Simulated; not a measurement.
# AlYH3, PBE: a self-consistent calculation at fixed positions

Program: an electronic-structure code (development build), plane waves with its own PAW datasets. The cell is a known structure type with other elements put in, then strained and with its atoms displaced. It was generated, and needn't be a real material.

## Input

Lengths are in Å, energies in eV and positions fractional. Keys for the starting density, mixing and convergence are left out.

```yaml
crystal:
  lattice:
    - [3.639592, -0.010912, -0.058721]
    - [-0.010912, 3.609659, -0.019695]
    - [-0.058721, -0.019695, 3.61585]
  atoms:
    - { symbol: Al, position: [0.006064, 0.017958, 0.016381] }
    - { symbol: "Y", position: [0.482647, 0.51587, 0.48367] }
    - { symbol: H, position: [0.511704, 0.991359, 0.008218] }
    - { symbol: H, position: [0.995765, 0.506077, 0.01634] }
    - { symbol: H, position: [0.989031, 0.010073, 0.494762] }
kpoints:
  mp_grid: { grid: [5, 5, 5], shift: [0.0, 0.5, 0.5] }
magnetization:
  spin_polarized: false
scf:
  occupations: { method: fermi_dirac }
  lower_state_search: "off"
hamiltonian:
  pseudopotentials: { kind: paw }
  xc: pbe
basis:
  ecutwfc: 420
```

## Result

- Free energy: -4433.2279 eV per cell, -886.6456 eV per atom (its zero depends on the PAW datasets)
- Energy extrapolated to zero smearing: -4433.1907 eV per cell
- Valence electrons: 17
- k-points at the start of the run: 63
- Spin: not polarised

Electrons near each atom are the smooth valence density's integral over a sphere (radii in Å: Al 1.40, Y 1.40, H 0.66). The spheres may overlap, only waves up to 11 Å⁻¹ are summed, and the values aren't ionic charges.

| Atom | Electrons |
|---|---|
| Al 1 | 2.65 |
| Y 2 | 9.06 |
| H 3 | 0.68 |
| H 4 | 0.69 |
| H 5 | 0.68 |

Long-wave Fourier components of the smooth valence density, as its integral over the cell times exp(-iG·r), in electrons:

| h k l | d, Å | Re | Im |
|---|---|---|---|
| 1 0 0 | 3.638 | -4.64 | -0.63 |
| 0 0 1 | 3.614 | -4.65 | -0.93 |
| 0 1 0 | 3.609 | -4.64 | 0.56 |
| 1 0 -1 | 2.607 | 4.03 | 0.12 |
| 1 -1 0 | 2.570 | 3.83 | 1.04 |
| 0 1 -1 | 2.568 | 3.83 | -0.78 |
| 1 1 0 | 2.554 | 3.86 | 0.03 |
| 0 1 1 | 2.540 | 3.83 | 0.07 |
| 1 0 1 | 2.523 | 3.67 | 0.82 |
| 1 1 -1 | 2.117 | -4.62 | 0.25 |
| 1 -1 -1 | 2.110 | -4.58 | -0.41 |
| 1 -1 1 | 2.080 | -4.39 | -0.88 |
| 1 1 1 | 2.057 | -4.47 | -0.23 |
| 2 0 0 | 1.819 | 3.23 | 0.50 |

This state isn't known to be the ground state.
